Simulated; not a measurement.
# Cl12Zr2Fe2, r2SCAN: a self-consistent calculation at fixed positions

Program: an electronic-structure code (development build), plane waves with its own PAW datasets. The cell is a known structure type with other elements put in, then strained and with its atoms displaced. It was generated, and needn't be a real material.

## Input

Lengths are in Å, energies in eV and positions fractional. Keys for the starting density, mixing and convergence are left out.

```yaml
crystal:
  lattice:
    - [3.193583, 5.652035, 0.008264]
    - [-3.04096, 5.563918, -0.158546]
    - [0.313174, -0.162895, 11.558521]
  atoms:
    - { symbol: Cl, position: [0.345541, 0.921845, 0.642842] }
    - { symbol: Cl, position: [0.651142, 0.397611, 0.61675] }
    - { symbol: Cl, position: [0.967945, 0.678499, 0.60907] }
    - { symbol: Cl, position: [0.676134, 0.940699, 0.89563] }
    - { symbol: Cl, position: [0.027575, 0.266611, 0.866937] }
    - { symbol: Cl, position: [0.356079, 0.627214, 0.894845] }
    - { symbol: Cl, position: [0.676717, 0.041649, 0.35154] }
    - { symbol: Cl, position: [0.419695, 0.622246, 0.367397] }
    - { symbol: Cl, position: [0.052747, 0.263907, 0.355531] }
    - { symbol: Cl, position: [0.375281, 0.981995, 0.138756] }
    - { symbol: Cl, position: [0.99791, 0.700851, 0.109092] }
    - { symbol: Cl, position: [0.667818, 0.301067, 0.128573] }
    - { symbol: Zr, position: [0.697071, 0.633657, 0.783013] }
    - { symbol: Zr, position: [0.320014, 0.313182, 0.253123] }
    - { symbol: Fe, position: [0.040542, 0.979794, 0.744654] }
    - { symbol: Fe, position: [0.932791, 0.090097, 0.260137] }
kpoints:
  mp_grid: { grid: [3, 4, 2], shift: [0.5, 0.5, 0.0] }
magnetization:
  spin_polarized: false
scf:
  occupations: { method: gaussian, width: 0.046 }
  lower_state_search: "off"
hamiltonian:
  pseudopotentials: { kind: paw }
  xc: r2scan
basis:
  ecutwfc: 500
```

## Result

- Free energy: -30382.4071 eV per cell, -1898.9004 eV per atom (its zero depends on the PAW datasets)
- Energy extrapolated to zero smearing: -30382.4071 eV per cell
- Valence electrons: 140
- k-points at the start of the run: 12
- Spin: not polarised

Electrons near each atom are the smooth valence density's integral over a sphere (radii in Å: Cl 1.28, Zr 1.40, Fe 1.40). The spheres may overlap, only waves up to 11 Å⁻¹ are summed, and the values aren't ionic charges.

| Atom | Electrons |
|---|---|
| Cl 1 | 6.32 |
| Cl 2 | 6.20 |
| Cl 3 | 6.16 |
| Cl 4 | 6.31 |
| Cl 5 | 6.32 |
| Cl 6 | 6.18 |
| Cl 7 | 6.39 |
| Cl 8 | 6.19 |
| Cl 9 | 6.60 |
| Cl 10 | 6.28 |
| Cl 11 | 6.16 |
| Cl 12 | 6.29 |
| Zr 13 | 9.94 |
| Zr 14 | 10.08 |
| Fe 15 | 15.35 |
| Fe 16 | 16.05 |

Long-wave Fourier components of the smooth valence density, as its integral over the cell times exp(-iG·r), in electrons:

| h k l | d, Å | Re | Im |
|---|---|---|---|
| 0 0 1 | 11.543 | 2.77 | -2.90 |
| 0 0 2 | 5.771 | -47.2 | 4.26 |
| 1 1 0 | 5.605 | 21.2 | -7.97 |
| 1 0 0 | 5.511 | 14.8 | 4.77 |
| 0 1 0 | 5.377 | 17.8 | -4.84 |
| 1 1 -1 | 5.099 | -22.2 | 1.57 |
| 1 0 1 | 5.040 | -6.51 | 4.83 |
| 0 1 -1 | 4.992 | 29.7 | 5.79 |
| 1 1 1 | 4.986 | 13.2 | 3.28 |
| 1 0 -1 | 4.908 | 4.04 | -2.97 |
| 0 1 1 | 4.765 | -26.6 | -0.90 |
| 1 1 -2 | 4.080 | -20.4 | 8.94 |
| 0 1 -2 | 4.059 | -24.6 | 11.8 |
| 1 0 2 | 4.055 | -19.0 | -1.19 |

This state isn't known to be the ground state.
